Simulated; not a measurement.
# BTmRh3, a composed functional: a self-consistent calculation at fixed positions

Program: an electronic-structure code (development build), plane waves with its own PAW datasets. The cell is strained, with displaced atoms. It was generated, and needn't be a real material.

## Input

Lengths are in Å, energies in eV and positions fractional. Keys for the starting density, mixing and convergence are left out.

```yaml
crystal:
  lattice:
    - [4.094049, -0.069926, 0.080397]
    - [-0.069926, 3.98867, -0.16916]
    - [0.080397, -0.16916, 4.0152]
  atoms:
    - { symbol: B, position: [0.495399, 0.499827, 0.500233] }
    - { symbol: Tm, position: [0.99454, 0.997779, 0.996675] }
    - { symbol: Rh, position: [0.996893, 0.506898, 0.501765] }
    - { symbol: Rh, position: [0.495364, 0.003393, 0.493959] }
    - { symbol: Rh, position: [0.488691, 0.502716, 0.986175] }
kpoints:
  mp_grid: { grid: [5, 5, 5], shift: [0.5, 0.0, 0.0] }
magnetization:
  spin_polarized: false
scf:
  occupations: { method: fermi_dirac }
  lower_state_search: "off"
hamiltonian:
  pseudopotentials: { kind: paw }
  xc:
    exchange: { pbe: { weight: 1.0, kappa: 1.127, mu: 0.2188 } }
    correlation: pbesol
basis:
  ecutwfc: 420
```

## Result

- Free energy: -32334.9702 eV per cell, -6466.9940 eV per atom (its zero depends on the PAW datasets)
- Energy extrapolated to zero smearing: -32334.7021 eV per cell
- Valence electrons: 77
- k-points at the start of the run: 63
- Spin: not polarised

Electrons near each atom are the smooth valence density's integral over a sphere (radii in Å: B 1.15, Tm 1.40, Rh 1.40). The spheres may overlap, only waves up to 11 Å⁻¹ are summed, and the values aren't ionic charges.

| Atom | Electrons |
|---|---|
| B 1 | 3.90 |
| Tm 2 | 21.19 |
| Rh 3 | 16.70 |
| Rh 4 | 16.77 |
| Rh 5 | 16.76 |

Long-wave Fourier components of the smooth valence density, as its integral over the cell times exp(-iG·r), in electrons:

| h k l | d, Å | Re | Im |
|---|---|---|---|
| 1 0 0 | 4.090 | 3.27 | -0.49 |
| 0 0 1 | 4.002 | 3.22 | 1.17 |
| 0 1 0 | 3.977 | 3.28 | 0.76 |
| 0 1 -1 | 2.946 | 6.44 | 1.30 |
| 1 0 1 | 2.916 | 6.42 | -0.15 |
| 1 -1 0 | 2.898 | 6.31 | 0.08 |
| 1 0 -1 | 2.808 | 6.23 | 0.01 |
| 1 1 0 | 2.806 | 6.20 | 1.48 |
| 0 1 1 | 2.710 | 6.14 | -0.87 |
| 1 -1 1 | 2.451 | 38.9 | 3.31 |
| 1 1 -1 | 2.334 | 37.2 | -0.31 |
| 1 1 1 | 2.263 | 35.8 | 2.08 |
| 1 -1 -1 | 2.256 | 35.8 | 0.65 |
| 2 0 0 | 2.045 | 32.9 | 2.48 |

This state isn't known to be the ground state.
